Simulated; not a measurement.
# P3Cu2Y2, HSE06: a self-consistent calculation at fixed positions

Program: an electronic-structure code (development build), plane waves with its own PAW datasets. The cell is a crystal's, with a point defect. It was generated, and needn't be a real material.

## Input

Lengths are in Å, energies in eV and positions fractional. Keys for the starting density, mixing and convergence are left out.

```yaml
crystal:
  lattice:
    - [2.601025, 2.686838, -0.009493]
    - [2.67667, -2.761675, 0.007146]
    - [0.004301, 0.030165, -10.035335]
  atoms:
    - { symbol: P, position: [0.235219, 0.290807, 0.016604] }
    - { symbol: P, position: [0.740554, 0.750273, 0.989463] }
    - { symbol: Cu, position: [0.234014, 0.264154, 0.473264] }
    - { symbol: Cu, position: [0.789395, 0.780359, 0.492774] }
    - { symbol: "Y", position: [0.266822, 0.741906, 0.763324] }
    - { symbol: "Y", position: [0.765966, 0.238109, 0.238191] }
    - { symbol: P, position: [0.731577, 0.238538, 0.667936] }
kpoints:
  mp_grid: { grid: [4, 4, 1], shift: [0, 0, 0] }
magnetization:
  spin_polarized: false
scf:
  occupations: { method: fermi_dirac, width: 0.1305 }
hamiltonian:
  pseudopotentials: { kind: paw }
  xc: hse06
basis:
  ecutwfc: 420
```

## Result

The hybrid ran on the mesh above. Its free energy and density were then corrected to a 5×5×2 mesh, by adding the change that a PBE run showed between the two meshes.

- Free energy: -23222.7879 eV per cell, -3317.5411 eV per atom (its zero depends on the PAW datasets)
- Valence electrons: 75
- k-points at the start of the run: 10
- Spin: not polarised

Electrons near each atom are the smooth valence density's integral over a sphere (radii in Å: P 1.39, Cu 1.40, Y 1.40). The spheres may overlap, only waves up to 11 Å⁻¹ are summed, and the values aren't ionic charges.

| Atom | Electrons |
|---|---|
| P 1 | 4.39 |
| P 2 | 4.36 |
| Cu 3 | 18.40 |
| Cu 4 | 18.41 |
| Y 5 | 8.83 |
| Y 6 | 8.72 |
| P 7 | 4.60 |

Long-wave Fourier components of the smooth valence density, as its integral over the cell times exp(-iG·r), in electrons:

| h k l | d, Å | Re | Im |
|---|---|---|---|
| 0 0 1 | 10.035 | -28.2 | -0.07 |
| 0 0 2 | 5.018 | 22.5 | 4.11 |
| 0 1 0 | 3.844 | 1.32 | -2.88 |
| 1 0 0 | 3.738 | 5.24 | 2.15 |
| 0 1 -1 | 3.594 | 10.3 | 1.80 |
| 0 1 1 | 3.585 | -14.8 | 0.90 |
| 1 0 1 | 3.508 | 2.46 | -2.98 |
| 1 0 -1 | 3.497 | -12.7 | 1.03 |
| 0 0 3 | 3.345 | -24.8 | -10.1 |
| 0 1 -2 | 3.057 | 1.37 | 1.93 |
| 0 1 2 | 3.046 | 0.57 | 1.31 |
| 1 0 2 | 3.005 | 11.3 | 0.32 |
| 1 0 -2 | 2.990 | -0.99 | -1.27 |
| 1 -1 0 | 2.723 | 19.8 | 3.91 |

This state isn't known to be the ground state.
